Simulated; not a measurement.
# FeSc3, r2SCAN: a self-consistent calculation at fixed positions

Program: an electronic-structure code (development build), plane waves with its own PAW datasets. The cell is a known structure type with other elements put in, at an estimated volume. It was generated, and needn't be a real material.

## Input

Lengths are in Å, energies in eV and positions fractional. Keys for the starting density, mixing and convergence are left out.

```yaml
crystal:
  lattice:
    - [4.205199, 0.0, 0.0]
    - [0.0, 4.205199, 0.0]
    - [0.0, 0.0, 4.205199]
  atoms:
    - { symbol: Fe, position: [0.0, 0.0, 0.0] }
    - { symbol: Sc, position: [0.0, 0.5, 0.5] }
    - { symbol: Sc, position: [0.5, 0.0, 0.5] }
    - { symbol: Sc, position: [0.5, 0.5, 0.0] }
kpoints:
  mp_grid: { grid: [4, 4, 4], shift: [0.5, 0.5, 0.5] }
magnetization:
  spin_polarized: false
scf:
  occupations: { method: fermi_dirac }
  lower_state_search: "off"
hamiltonian:
  pseudopotentials: { kind: paw }
  xc: r2scan
basis:
  ecutwfc: 500
```

## Result

- Free energy: -10906.0569 eV per cell, -2726.5142 eV per atom (its zero depends on the PAW datasets)
- Energy extrapolated to zero smearing: -10905.9497 eV per cell
- Valence electrons: 49
- k-points at the start of the run: 4
- Spin: not polarised

Electrons near each atom are the smooth valence density's integral over a sphere (radii in Å: Fe 1.40, Sc 1.40). The spheres may overlap, only waves up to 11 Å⁻¹ are summed, and the values aren't ionic charges.

| Atom | Electrons |
|---|---|
| Fe 1 | 15.56 |
| Sc 2 | 9.65 |
| Sc 3 | 9.65 |
| Sc 4 | 9.65 |

Long-wave Fourier components of the smooth valence density, as its integral over the cell times exp(-iG·r), in electrons:

| h k l | d, Å | Re | Im |
|---|---|---|---|
| 0 0 1 | 4.205 | 5.41 | 0.00 |
| 0 1 0 | 4.205 | 5.41 | 0.00 |
| 1 0 0 | 4.205 | 5.41 | 0.00 |
| 0 1 1 | 2.974 | 5.19 | 0.00 |
| 0 1 -1 | 2.974 | 5.19 | 0.00 |
| 1 0 1 | 2.974 | 5.19 | 0.00 |
| 1 0 -1 | 2.974 | 5.19 | 0.00 |
| 1 1 0 | 2.974 | 5.19 | 0.00 |
| 1 -1 0 | 2.974 | 5.19 | 0.00 |
| 1 1 1 | 2.428 | 25.2 | 0.00 |
| 1 1 -1 | 2.428 | 25.2 | 0.00 |
| 1 -1 1 | 2.428 | 25.2 | 0.00 |
| 1 -1 -1 | 2.428 | 25.2 | 0.00 |
| 0 0 2 | 2.103 | 22.0 | 0.00 |

This state isn't known to be the ground state.
